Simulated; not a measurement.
# Sn2Tl4Cl11, a composed functional: a self-consistent calculation at fixed positions

Program: an electronic-structure code (development build), plane waves with its own PAW datasets. The cell is a crystal's, with a point defect. It was generated, and needn't be a real material.

## Input

Lengths are in Å, energies in eV and positions fractional. Keys for the starting density, mixing and convergence are left out.

```yaml
crystal:
  lattice:
    - [-4.929802, 0.032615, 5.021987]
    - [5.042689, -0.182186, 5.134874]
    - [-0.214801, 10.00433, -0.149572]
  atoms:
    - { symbol: Sn, position: [0.00139, 0.99779, 0.989708] }
    - { symbol: Sn, position: [0.495824, 0.495543, 0.499579] }
    - { symbol: Tl, position: [0.014685, 0.501678, 0.244936] }
    - { symbol: Tl, position: [0.504499, 0.996602, 0.749207] }
    - { symbol: Tl, position: [0.99994, 0.502503, 0.753641] }
    - { symbol: Tl, position: [0.50387, 0.004977, 0.246159] }
    - { symbol: Cl, position: [0.251621, 0.73756, 0.506576] }
    - { symbol: Cl, position: [0.766449, 0.251355, 0.998988] }
    - { symbol: Cl, position: [0.001219, 0.006257, 0.238396] }
    - { symbol: Cl, position: [0.493812, 0.502945, 0.74343] }
    - { symbol: Cl, position: [0.234388, 0.769846, 0.995596] }
    - { symbol: Cl, position: [0.745563, 0.260961, 0.496726] }
    - { symbol: Cl, position: [0.006695, 0.995343, 0.766424] }
    - { symbol: Cl, position: [0.494622, 0.495328, 0.26017] }
    - { symbol: Cl, position: [0.251978, 0.229021, 0.004618] }
    - { symbol: Cl, position: [0.264048, 0.26074, 0.506116] }
    - { symbol: Cl, position: [0.755598, 0.773618, 0.000948] }
kpoints:
  mp_grid: { grid: [3, 3, 2], shift: [0.0, 0.5, 0.0] }
magnetization:
  spin_polarized: false
scf:
  occupations: { method: gaussian, width: 0.2374 }
  lower_state_search: "off"
hamiltonian:
  pseudopotentials: { kind: paw }
  xc: { exchange: r2scan, correlation: pbe }
basis:
  ecutwfc: 500
```

## Result

- Free energy: -69842.6145 eV per cell, -4108.3891 eV per atom (its zero depends on the PAW datasets)
- Energy extrapolated to zero smearing: -69842.5534 eV per cell
- Valence electrons: 157
- k-points at the start of the run: 10
- Spin: not polarised

Electrons near each atom are the smooth valence density's integral over a sphere (radii in Å: Sn 1.40, Tl 1.40, Cl 1.28). The spheres may overlap, only waves up to 11 Å⁻¹ are summed, and the values aren't ionic charges.

| Atom | Electrons |
|---|---|
| Sn 1 | 12.46 |
| Sn 2 | 12.34 |
| Tl 3 | 11.07 |
| Tl 4 | 11.07 |
| Tl 5 | 11.07 |
| Tl 6 | 11.07 |
| Cl 7 | 6.27 |
| Cl 8 | 6.26 |
| Cl 9 | 6.25 |
| Cl 10 | 6.26 |
| Cl 11 | 6.32 |
| Cl 12 | 6.27 |
| Cl 13 | 6.35 |
| Cl 14 | 6.27 |
| Cl 15 | 6.26 |
| Cl 16 | 6.29 |
| Cl 17 | 6.28 |

Long-wave Fourier components of the smooth valence density, as its integral over the cell times exp(-iG·r), in electrons:

| h k l | d, Å | Re | Im |
|---|---|---|---|
| 0 0 1 | 9.994 | 7.91 | 1.15 |
| 0 1 0 | 7.189 | 1.03 | -6.50 |
| 1 0 0 | 7.036 | 0.48 | -7.86 |
| 0 1 -1 | 5.983 | 30.0 | 5.73 |
| 1 0 1 | 5.780 | 27.0 | 6.76 |
| 1 0 -1 | 5.726 | 27.3 | 5.32 |
| 0 1 1 | 5.699 | 26.1 | 6.87 |
| 1 1 0 | 5.076 | 10.1 | 3.14 |
| 0 0 2 | 4.997 | -1.21 | 0.65 |
| 1 -1 0 | 4.982 | -1.23 | -0.11 |
| 1 1 -1 | 4.580 | -6.98 | -2.67 |
| 1 -1 1 | 4.536 | 5.54 | -0.62 |
| 1 1 1 | 4.474 | -4.38 | -0.97 |
| 1 -1 -1 | 4.385 | 4.17 | -1.20 |

This state isn't known to be the ground state.
